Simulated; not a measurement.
# F6ReO2, a composed functional: a self-consistent calculation at fixed positions

Program: an electronic-structure code (development build), plane waves with its own PAW datasets. The cell is a known structure type with other elements put in, at an estimated volume. It was generated, and needn't be a real material.

## Input

Lengths are in Å, energies in eV and positions fractional. Keys for the starting density, mixing and convergence are left out.

```yaml
crystal:
  lattice:
    - [2.48607532, 4.30600591, 0.0]
    - [-2.48607532, 4.30600591, 0.0]
    - [0.0, 0.0, 3.8997431]
  atoms:
    - { symbol: F, position: [0.1617, 0.6766, 0.7724] }
    - { symbol: F, position: [0.1617, 0.1617, 0.7724] }
    - { symbol: F, position: [0.6766, 0.1617, 0.7724] }
    - { symbol: F, position: [0.8383, 0.3234, 0.2276] }
    - { symbol: F, position: [0.3234, 0.8383, 0.2276] }
    - { symbol: F, position: [0.8383, 0.8383, 0.2276] }
    - { symbol: Re, position: [0.0, 0.0, 0.0] }
    - { symbol: O, position: [0.3333, 0.3334, 0.3007] }
    - { symbol: O, position: [0.6667, 0.6666, 0.6993] }
kpoints:
  mp_grid: { grid: [4, 4, 5], shift: [0.0, 0.0, 0.5] }
magnetization:
  spin_polarized: false
scf:
  occupations: { method: fermi_dirac }
  lower_state_search: "off"
hamiltonian:
  pseudopotentials: { kind: paw }
  xc: { exchange: b88, correlation: lyp }
basis:
  ecutwfc: 420
```

## Result

- Free energy: -16873.8518 eV per cell, -1874.8724 eV per atom (its zero depends on the PAW datasets)
- Energy extrapolated to zero smearing: -16873.6063 eV per cell
- Valence electrons: 69
- k-points at the start of the run: 27
- Spin: not polarised

Electrons near each atom are the smooth valence density's integral over a sphere (radii in Å: F 0.96, Re 1.40, O 0.95). The spheres may overlap, only waves up to 11 Å⁻¹ are summed, and the values aren't ionic charges.

| Atom | Electrons |
|---|---|
| F 1 | 6.95 |
| F 2 | 6.95 |
| F 3 | 6.95 |
| F 4 | 6.95 |
| F 5 | 6.95 |
| F 6 | 6.95 |
| Re 7 | 19.12 |
| O 8 | 5.24 |
| O 9 | 5.24 |

Long-wave Fourier components of the smooth valence density, as its integral over the cell times exp(-iG·r), in electrons:

| h k l | d, Å | Re | Im |
|---|---|---|---|
| 0 1 0 | 4.306 | 12.7 | 0.00 |
| 1 0 0 | 4.306 | 12.7 | 0.00 |
| 1 1 0 | 4.306 | 12.7 | 0.00 |
| 0 0 1 | 3.900 | 11.7 | 0.00 |
| 0 1 1 | 2.890 | 11.3 | 0.00 |
| 0 1 -1 | 2.890 | 8.49 | 0.00 |
| 1 1 1 | 2.890 | 8.49 | 0.00 |
| 1 1 -1 | 2.890 | 11.3 | 0.00 |
| 1 0 1 | 2.890 | 11.3 | 0.00 |
| 1 0 -1 | 2.890 | 8.49 | 0.00 |
| 1 2 0 | 2.486 | 4.31 | 0.00 |
| 1 -1 0 | 2.486 | 4.31 | 0.00 |
| 2 1 0 | 2.486 | 4.31 | 0.00 |
| 0 2 0 | 2.153 | -10.8 | 0.00 |

This state isn't known to be the ground state.
